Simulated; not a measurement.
# N4B2Li6, PBE: a self-consistent calculation at fixed positions

Program: an electronic-structure code (development build), plane waves with its own PAW datasets. The cell is strained, with displaced atoms. It was generated, and needn't be a real material.

## Input

Lengths are in Å, energies in eV and positions fractional. Keys for the starting density, mixing and convergence are left out.

```yaml
crystal:
  lattice:
    - [4.661674, -0.001759, -0.001154]
    - [-0.001759, 4.676023, 0.054748]
    - [-0.001307, 0.062007, 5.326271]
  atoms:
    - { symbol: "N", position: [0.2141, 0.198751, 0.994372] }
    - { symbol: "N", position: [0.308485, 0.700699, 0.491556] }
    - { symbol: "N", position: [0.79319, 0.807979, 0.993683] }
    - { symbol: "N", position: [0.706236, 0.302537, 0.507] }
    - { symbol: B, position: [0.996454, 0.001561, 0.997593] }
    - { symbol: B, position: [0.498351, 0.504807, 0.503131] }
    - { symbol: Li, position: [0.996266, 0.001891, 0.501621] }
    - { symbol: Li, position: [0.510899, 0.489683, 0.014838] }
    - { symbol: Li, position: [0.988631, 0.498916, 0.247023] }
    - { symbol: Li, position: [0.002329, 0.487828, 0.754273] }
    - { symbol: Li, position: [0.498838, 0.996714, 0.241652] }
    - { symbol: Li, position: [0.498328, 0.998605, 0.747287] }
kpoints:
  mp_grid: { grid: [4, 4, 4], shift: [0.5, 0.5, 0.0] }
magnetization:
  spin_polarized: false
scf:
  occupations: { method: fermi_dirac }
  lower_state_search: "off"
hamiltonian:
  pseudopotentials: { kind: paw }
  xc: pbe
basis:
  ecutwfc: 420
```

## Result

- Free energy: -3085.7456 eV per cell, -257.1455 eV per atom (its zero depends on the PAW datasets)
- Energy extrapolated to zero smearing: -3085.7456 eV per cell
- Valence electrons: 44
- k-points at the start of the run: 32
- Spin: not polarised

Electrons near each atom are the smooth valence density's integral over a sphere (radii in Å: N 1.02, B 1.15, Li 1.40). The spheres may overlap, only waves up to 11 Å⁻¹ are summed, and the values aren't ionic charges.

| Atom | Electrons |
|---|---|
| N 1 | 5.09 |
| N 2 | 5.20 |
| N 3 | 5.16 |
| N 4 | 5.11 |
| B 5 | 4.44 |
| B 6 | 4.64 |
| Li 7 | 3.12 |
| Li 8 | 3.19 |
| Li 9 | 3.15 |
| Li 10 | 3.20 |
| Li 11 | 3.27 |
| Li 12 | 3.29 |

Long-wave Fourier components of the smooth valence density, as its integral over the cell times exp(-iG·r), in electrons:

| h k l | d, Å | Re | Im |
|---|---|---|---|
| 0 0 1 | 5.325 | 0.17 | 0.19 |
| 0 1 0 | 4.675 | 0.21 | -0.31 |
| 1 0 0 | 4.662 | -0.65 | 0.40 |
| 0 1 1 | 3.555 | 4.87 | 0.07 |
| 1 0 -1 | 3.508 | 3.80 | -0.34 |
| 1 0 1 | 3.507 | 3.40 | 0.28 |
| 0 1 -1 | 3.473 | 3.72 | -0.57 |
| 1 -1 0 | 3.302 | 0.25 | 0.22 |
| 1 1 0 | 3.300 | 0.09 | -0.51 |
| 1 -1 -1 | 2.828 | 12.2 | -0.69 |
| 1 1 1 | 2.825 | -12.7 | 0.30 |
| 1 -1 1 | 2.785 | 11.8 | -0.38 |
| 1 1 -1 | 2.785 | -12.4 | 1.00 |
| 0 0 2 | 2.663 | 11.1 | -0.05 |

This state isn't known to be the ground state.
